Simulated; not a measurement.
# Br4La2, PBE: a self-consistent calculation at fixed positions

Program: an electronic-structure code (development build), plane waves with its own PAW datasets. The cell is a known structure type with other elements put in, at an estimated volume. It was generated, and needn't be a real material.

## Input

Lengths are in Å, energies in eV and positions fractional. Keys for the starting density, mixing and convergence are left out.

```yaml
crystal:
  lattice:
    - [6.713712, 0.0, 0.0]
    - [0.0, 7.006366, 0.0]
    - [0.0, 0.0, 4.427542]
  atoms:
    - { symbol: Br, position: [0.275, 0.325, 0.0] }
    - { symbol: Br, position: [0.725, 0.675, 0.0] }
    - { symbol: Br, position: [0.775, 0.175, 0.5] }
    - { symbol: Br, position: [0.225, 0.825, 0.5] }
    - { symbol: La, position: [0.0, 0.0, 0.0] }
    - { symbol: La, position: [0.5, 0.5, 0.5] }
kpoints:
  mp_grid: { grid: [3, 3, 4], shift: [0.0, 0.5, 0.0] }
magnetization:
  spin_polarized: false
scf:
  occupations: { method: cold, width: 0.0143 }
  lower_state_search: "off"
hamiltonian:
  pseudopotentials: { kind: paw }
  xc: pbe
basis:
  ecutwfc: 420
```

## Result

- Free energy: -23642.3336 eV per cell, -3940.3889 eV per atom (its zero depends on the PAW datasets)
- Energy extrapolated to zero smearing: -23642.3335 eV per cell
- Valence electrons: 50
- k-points at the start of the run: 12
- Spin: not polarised

Electrons near each atom are the smooth valence density's integral over a sphere (radii in Å: Br 1.40, La 1.40). The spheres may overlap, only waves up to 11 Å⁻¹ are summed, and the values aren't ionic charges.

| Atom | Electrons |
|---|---|
| Br 1 | 6.18 |
| Br 2 | 6.18 |
| Br 3 | 6.18 |
| Br 4 | 6.18 |
| La 5 | 8.28 |
| La 6 | 8.28 |

Long-wave Fourier components of the smooth valence density, as its integral over the cell times exp(-iG·r), in electrons:

| h k l | d, Å | Re | Im |
|---|---|---|---|
| 1 1 0 | 4.848 | 15.5 | 0.00 |
| 1 -1 0 | 4.848 | 15.5 | 0.00 |
| 0 1 1 | 3.743 | 3.76 | 0.00 |
| 0 1 -1 | 3.743 | 3.76 | 0.00 |
| 1 0 1 | 3.696 | 8.36 | 0.00 |
| 1 0 -1 | 3.696 | 8.36 | 0.00 |
| 0 2 0 | 3.503 | 1.58 | 0.00 |
| 2 0 0 | 3.357 | -3.54 | 0.00 |
| 1 1 1 | 3.269 | -11.7 | 0.00 |
| 1 1 -1 | 3.269 | -11.7 | 0.00 |
| 1 -1 1 | 3.269 | 11.7 | 0.00 |
| 1 -1 -1 | 3.269 | 11.7 | 0.00 |
| 1 2 0 | 3.106 | 9.84 | 0.00 |
| 1 -2 0 | 3.106 | -9.84 | 0.00 |

This state isn't known to be the ground state.
